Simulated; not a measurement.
# Ag3Tb3Ge3, PBE: a self-consistent calculation at fixed positions

Program: an electronic-structure code (development build), plane waves with its own PAW datasets. The cell is a slab in vacuum. It was generated, and needn't be a real material.

## Input

Lengths are in Å, energies in eV and positions fractional. Keys for the starting density, mixing and convergence are left out.

```yaml
crystal:
  lattice:
    - [6.856995, 0.0, 0.0]
    - [0.030468, -3.940837, 0.0]
    - [0.0, 0.0, 22.65447655]
  atoms:
    - { symbol: Ag, position: [0.852804, 0.966534, 0.44405859] }
    - { symbol: Tb, position: [0.44213, 0.033829, 0.44342639], spin: 6.0 }
    - { symbol: Tb, position: [0.071365, 0.9808, 0.552805], spin: 6.0 }
    - { symbol: Tb, position: [0.576056, 0.961751, 0.59185532], spin: 6.0 }
    - { symbol: Ge, position: [0.086876, 0.458752, 0.44469079] }
    - { symbol: Ge, position: [0.732492, 0.504641, 0.37520178] }
    - { symbol: Ge, position: [0.744211, 0.517685, 0.50534604] }
    - { symbol: Ag, position: [0.884415, 0.505634, 0.62479822] }
    - { symbol: Ag, position: [0.352135, 0.510379, 0.5307565] }
kpoints:
  mp_grid: { grid: [3, 5, 1], shift: [0.0, 0.0, 0.0] }
magnetization:
  spin_polarized: true
scf:
  occupations: { method: fermi_dirac }
hamiltonian:
  pseudopotentials: { kind: paw }
  xc: pbe
efield:
  axis: 3
  dipole_correction: true
  amplitude: -0.127
basis:
  ecutwfc: 420
```

## Result

- Free energy: -65486.1355 eV per cell, -7276.2373 eV per atom (its zero depends on the PAW datasets)
- Energy extrapolated to zero smearing: -65485.7781 eV per cell
- Valence electrons: 156
- k-points at the start of the run: 8
- Spin: collinear
- Total spin moment of the cell: about 17.9 μB

Electrons near each atom are the smooth valence density's integral over a sphere (radii in Å: Ag 1.40, Tb 1.40, Ge 1.40). The spheres may overlap, only waves up to 11 Å⁻¹ are summed, and the values aren't ionic charges. The spin moments are the program's own, from other spheres that don't overlap.

| Atom | Electrons | Spin moment, μB |
|---|---|---|
| Ag 1 | 18.55 | 0.01 |
| Tb 2 | 16.86 | 5.78 |
| Tb 3 | 16.94 | 5.80 |
| Tb 4 | 16.86 | 5.71 |
| Ge 5 | 13.05 | 0.00 |
| Ge 6 | 12.71 | 0.02 |
| Ge 7 | 13.20 | -0.02 |
| Ag 8 | 18.12 | 0.01 |
| Ag 9 | 18.45 | 0.02 |

Long-wave Fourier components of the smooth valence density, as its integral over the cell times exp(-iG·r), in electrons:

| h k l | d, Å | Re | Im |
|---|---|---|---|
| 0 0 1 | 22.654 | -137 | 6.21 |
| 0 0 2 | 11.327 | 90.5 | -8.06 |
| 0 0 3 | 7.551 | -36.5 | 4.06 |
| 1 0 0 | 6.857 | 6.84 | 24.9 |
| 1 0 1 | 6.563 | -3.13 | -13.9 |
| 1 0 -1 | 6.563 | -6.50 | -20.1 |
| 1 0 2 | 5.866 | -3.55 | -4.14 |
| 1 0 -2 | 5.866 | 4.02 | 0.89 |
| 0 0 4 | 5.664 | -4.20 | 3.62 |
| 1 0 3 | 5.076 | 10.1 | 16.7 |
| 1 0 -3 | 5.076 | -2.83 | 21.7 |
| 0 0 5 | 4.531 | 22.4 | -10.7 |
| 1 0 4 | 4.367 | -13.8 | -16.2 |
| 1 0 -4 | 4.367 | 5.10 | -33.9 |

This state isn't known to be the ground state. An open f shell has many self-consistent states, and a run often ends in a higher one.
